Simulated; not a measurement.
# Fe6Pb4Si6, a composed functional: a self-consistent calculation at fixed positions

Program: an electronic-structure code (development build), plane waves with its own PAW datasets. The cell is a known structure type with other elements put in, at an estimated volume. It was generated, and needn't be a real material.

## Input

Lengths are in Å, energies in eV and positions fractional. Keys for the starting density, mixing and convergence are left out.

```yaml
crystal:
  lattice:
    - [5.085487, 0.0, 0.0]
    - [-1.347853, 6.784181, 0.0]
    - [-2.249414, -2.095631, 7.600995]
  atoms:
    - { symbol: Fe, position: [0.0379, 0.29782, 0.41027] }
    - { symbol: Fe, position: [0.9621, 0.70218, 0.58973] }
    - { symbol: Fe, position: [0.13449, 0.31956, 0.05623] }
    - { symbol: Fe, position: [0.86551, 0.68044, 0.94377] }
    - { symbol: Fe, position: [0.36147, 0.02378, 0.22702] }
    - { symbol: Fe, position: [0.63853, 0.97622, 0.77298] }
    - { symbol: Pb, position: [0.0633, 0.6522, 0.2757] }
    - { symbol: Pb, position: [0.9367, 0.3478, 0.7243] }
    - { symbol: Pb, position: [0.4058, 0.6734, 0.0383] }
    - { symbol: Pb, position: [0.5942, 0.3266, 0.9617] }
    - { symbol: Si, position: [0.2808, 0.0509, 0.5372] }
    - { symbol: Si, position: [0.7192, 0.9491, 0.4628] }
    - { symbol: Si, position: [0.5428, 0.4147, 0.3476] }
    - { symbol: Si, position: [0.4572, 0.5853, 0.6524] }
    - { symbol: Si, position: [0.8222, 0.0191, 0.1174] }
    - { symbol: Si, position: [0.1778, 0.9809, 0.8826] }
kpoints:
  mp_grid: { grid: [4, 3, 3], shift: [0.0, 0.0, 0.0] }
magnetization:
  spin_polarized: false
scf:
  occupations: { method: fermi_dirac, width: 0.0887 }
  lower_state_search: "off"
hamiltonian:
  pseudopotentials: { kind: paw }
  xc: { exchange: r2scan, correlation: pbe }
basis:
  ecutwfc: 500
```

## Result

- Free energy: -78411.0276 eV per cell, -4900.6892 eV per atom (its zero depends on the PAW datasets)
- Energy extrapolated to zero smearing: -78410.8148 eV per cell
- Valence electrons: 176
- k-points at the start of the run: 19
- Spin: not polarised

Electrons near each atom are the smooth valence density's integral over a sphere (radii in Å: Fe 1.40, Pb 1.40, Si 1.40). The spheres may overlap, only waves up to 11 Å⁻¹ are summed, and the values aren't ionic charges.

| Atom | Electrons |
|---|---|
| Fe 1 | 15.57 |
| Fe 2 | 15.57 |
| Fe 3 | 15.91 |
| Fe 4 | 15.91 |
| Fe 5 | 15.69 |
| Fe 6 | 15.69 |
| Pb 7 | 12.18 |
| Pb 8 | 12.18 |
| Pb 9 | 12.35 |
| Pb 10 | 12.35 |
| Si 11 | 3.23 |
| Si 12 | 3.23 |
| Si 13 | 3.18 |
| Si 14 | 3.18 |
| Si 15 | 3.32 |
| Si 16 | 3.32 |

Long-wave Fourier components of the smooth valence density, as its integral over the cell times exp(-iG·r), in electrons:

| h k l | d, Å | Re | Im |
|---|---|---|---|
| 0 0 1 | 7.601 | 22.1 | 0.00 |
| 0 1 0 | 6.540 | -10.3 | 0.00 |
| 0 1 -1 | 5.774 | 0.61 | 0.00 |
| 1 0 -1 | 4.761 | 14.5 | 0.00 |
| 1 0 0 | 4.717 | 26.0 | 0.00 |
| 1 -1 0 | 4.419 | -19.5 | 0.00 |
| 0 1 1 | 4.412 | -13.7 | 0.00 |
| 1 -1 -1 | 4.047 | 13.0 | 0.00 |
| 0 0 2 | 3.800 | 7.22 | 0.00 |
| 0 1 -2 | 3.747 | -38.6 | 0.00 |
| 1 1 -1 | 3.678 | 14.6 | 0.00 |
| 1 -1 1 | 3.628 | 4.48 | 0.00 |
| 1 0 -2 | 3.583 | 25.2 | 0.00 |
| 1 0 1 | 3.527 | -54.9 | 0.00 |

This state isn't known to be the ground state.
